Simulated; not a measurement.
# SnTl, PBE: a self-consistent calculation at fixed positions

Program: an electronic-structure code (development build), plane waves with its own PAW datasets. The cell is a known structure type with other elements put in, at an estimated volume. It was generated, and needn't be a real material.

## Input

Lengths are in Å, energies in eV and positions fractional. Keys for the starting density, mixing and convergence are left out.

```yaml
crystal:
  lattice:
    - [1.856295, 3.215194, 0.0]
    - [-1.856295, 3.215194, 0.0]
    - [0.0, -2.143463, 4.503614]
  atoms:
    - { symbol: Sn, position: [0.5, 0.5, 0.5] }
    - { symbol: Tl, position: [0.0, 0.0, 0.0] }
kpoints:
  mp_grid: { grid: [6, 6, 4], shift: [0.0, 0.0, 0.5] }
magnetization:
  spin_polarized: false
scf:
  occupations: { method: fermi_dirac, width: 0.0109 }
  lower_state_search: "off"
hamiltonian:
  pseudopotentials: { kind: paw }
  xc: pbe
basis:
  ecutwfc: 420
```

## Result

- Free energy: -17467.9684 eV per cell, -8733.9842 eV per atom (its zero depends on the PAW datasets)
- Energy extrapolated to zero smearing: -17467.9680 eV per cell
- Valence electrons: 27
- k-points at the start of the run: 42
- Spin: not polarised

Electrons near each atom are the smooth valence density's integral over a sphere (radii in Å: Sn 1.40, Tl 1.40). The spheres may overlap, only waves up to 11 Å⁻¹ are summed, and the values aren't ionic charges.

| Atom | Electrons |
|---|---|
| Sn 1 | 12.16 |
| Tl 2 | 11.34 |

Long-wave Fourier components of the smooth valence density, as its integral over the cell times exp(-iG·r), in electrons:

| h k l | d, Å | Re | Im |
|---|---|---|---|
| 0 0 1 | 4.504 | -1.10 | 0.00 |
| 0 1 0 | 3.128 | -1.19 | 0.00 |
| 1 0 0 | 3.128 | -1.19 | 0.00 |
| 1 1 -1 | 3.128 | -1.19 | 0.00 |
| 1 0 -1 | 2.903 | 14.5 | 0.00 |
| 0 1 -1 | 2.903 | 14.5 | 0.00 |
| 1 1 0 | 2.903 | 14.5 | 0.00 |
| 1 0 1 | 2.329 | 11.2 | 0.00 |
| 0 1 1 | 2.329 | 11.2 | 0.00 |
| 1 1 -2 | 2.329 | 11.2 | 0.00 |
| 0 0 2 | 2.252 | 10.7 | 0.00 |
| 0 1 -2 | 2.069 | -1.41 | 0.00 |
| 1 0 -2 | 2.069 | -1.41 | 0.00 |
| 1 1 1 | 2.069 | -1.40 | 0.00 |

This state isn't known to be the ground state.
